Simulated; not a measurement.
# Te6Ta3, PBE: a self-consistent calculation at fixed positions

Program: an electronic-structure code (development build), plane waves with its own PAW datasets. The cell is strained, with displaced atoms. It was generated, and needn't be a real material.

## Input

Lengths are in Å, energies in eV and positions fractional. Keys for the starting density, mixing and convergence are left out.

```yaml
crystal:
  lattice:
    - [-0.015818, 3.627167, -0.004198]
    - [3.076206, -1.834808, 6.660652]
    - [6.398357, -0.020606, -6.638828]
  atoms:
    - { symbol: Te, position: [0.037276, 0.986669, 0.700044] }
    - { symbol: Te, position: [0.100659, 0.052734, 0.330409] }
    - { symbol: Ta, position: [0.64413, 0.271053, 0.290866] }
    - { symbol: Ta, position: [0.32407, 0.723644, 0.669897] }
    - { symbol: Te, position: [0.303546, 0.605974, 0.38099] }
    - { symbol: Te, position: [0.6671, 0.378043, 0.624597] }
    - { symbol: Ta, position: [0.977075, 0.002868, 0.995727] }
    - { symbol: Te, position: [0.671574, 0.311188, 0.016309] }
    - { symbol: Te, position: [0.405325, 0.752128, 0.982134] }
kpoints:
  mp_grid: { grid: [5, 3, 2], shift: [0.0, 0.0, 0.5] }
magnetization:
  spin_polarized: false
scf:
  occupations: { method: fermi_dirac }
  lower_state_search: "off"
hamiltonian:
  pseudopotentials: { kind: paw }
  xc: pbe
basis:
  ecutwfc: 420
```

## Result

- Free energy: -71675.7524 eV per cell, -7963.9725 eV per atom (its zero depends on the PAW datasets)
- Energy extrapolated to zero smearing: -71675.6829 eV per cell
- Valence electrons: 135
- k-points at the start of the run: 15
- Spin: not polarised

Electrons near each atom are the smooth valence density's integral over a sphere (radii in Å: Te 1.40, Ta 1.40). The spheres may overlap, only waves up to 11 Å⁻¹ are summed, and the values aren't ionic charges.

| Atom | Electrons |
|---|---|
| Te 1 | 14.45 |
| Te 2 | 14.43 |
| Ta 3 | 11.46 |
| Ta 4 | 11.45 |
| Te 5 | 14.31 |
| Te 6 | 14.11 |
| Ta 7 | 11.44 |
| Te 8 | 14.23 |
| Te 9 | 14.43 |

Long-wave Fourier components of the smooth valence density, as the integral over the cell of the density times exp(-iG·r), in electrons:

| h k l | d, Å | Re | Im |
|---|---|---|---|
| 0 0 1 | 8.589 | -0.53 | 0.88 |
| 0 1 0 | 6.830 | 8.86 | -3.71 |
| 0 1 -1 | 6.652 | 27.3 | -2.03 |
| 0 1 1 | 4.594 | -2.93 | 3.10 |
| 0 1 -2 | 4.434 | -5.11 | 1.60 |
| 0 0 2 | 4.295 | 4.61 | 0.57 |
| 0 2 -1 | 3.663 | 2.85 | 9.10 |
| 1 -1 0 | 3.513 | -2.74 | -5.87 |
| 1 0 0 | 3.499 | -4.31 | -5.80 |
| 0 2 0 | 3.415 | -3.48 | 2.40 |
| 1 0 -1 | 3.360 | -1.21 | 8.32 |
| 1 -1 1 | 3.355 | -1.11 | 4.52 |
| 0 2 -2 | 3.326 | -37.1 | 2.93 |
| 1 -1 -1 | 3.157 | -7.62 | 2.10 |

This state isn't known to be the ground state.
